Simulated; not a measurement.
# In2Ge2, PBE: a self-consistent calculation at fixed positions

Program: an electronic-structure code (development build), plane waves with its own PAW datasets. The cell is a known structure type with other elements put in, then strained and with its atoms displaced. It was generated, and needn't be a real material.

## Input

Lengths are in Å, energies in eV and positions fractional. Keys for the starting density, mixing and convergence are left out.

```yaml
crystal:
  lattice:
    - [-0.060751, 3.605556, 3.600734]
    - [3.589688, -0.071861, 3.611844]
    - [3.516483, 3.543461, 0.001344]
  atoms:
    - { symbol: In, position: [0.040015, 0.968537, 0.018353] }
    - { symbol: In, position: [0.225448, 0.227913, 0.255348] }
    - { symbol: Ge, position: [0.44881, 0.542099, 0.508419] }
    - { symbol: Ge, position: [0.767941, 0.759749, 0.739746] }
kpoints:
  mp_grid: { grid: [4, 4, 5], shift: [0.0, 0.5, 0.5] }
magnetization:
  spin_polarized: false
scf:
  occupations: { method: fermi_dirac }
  lower_state_search: "off"
hamiltonian:
  pseudopotentials: { kind: paw }
  xc: pbe
basis:
  ecutwfc: 420
```

## Result

- Free energy: -19784.5310 eV per cell, -4946.1328 eV per atom (its zero depends on the PAW datasets)
- Energy extrapolated to zero smearing: -19784.4946 eV per cell
- Valence electrons: 54
- k-points at the start of the run: 40
- Spin: not polarised

Electrons near each atom are the smooth valence density's integral over a sphere (radii in Å: In 1.40, Ge 1.40). The spheres may overlap, only waves up to 11 Å⁻¹ are summed, and the values aren't ionic charges.

| Atom | Electrons |
|---|---|
| In 1 | 11.46 |
| In 2 | 11.44 |
| Ge 3 | 12.61 |
| Ge 4 | 12.60 |

Long-wave Fourier components of the smooth valence density, as its integral over the cell times exp(-iG·r), in electrons:

| h k l | d, Å | Re | Im |
|---|---|---|---|
| 0 1 0 | 4.216 | 0.49 | 6.64 |
| 1 0 0 | 4.199 | 1.28 | -4.17 |
| 1 1 1 | 4.106 | -5.53 | -3.65 |
| 0 0 1 | 4.103 | -2.85 | 1.24 |
| 1 0 1 | 3.608 | -0.88 | -0.84 |
| 1 1 0 | 3.606 | 0.50 | -0.54 |
| 0 1 1 | 3.582 | -0.51 | -3.53 |
| 1 -1 0 | 2.591 | 28.5 | 1.68 |
| 0 1 -1 | 2.554 | 29.5 | 0.17 |
| 2 1 1 | 2.547 | 28.4 | 0.82 |
| 1 2 1 | 2.545 | 29.2 | -1.05 |
| 1 0 -1 | 2.537 | 29.2 | 1.96 |
| 1 1 2 | 2.496 | 29.2 | -1.16 |
| 1 -1 1 | 2.199 | -2.35 | -4.43 |

This state isn't known to be the ground state.
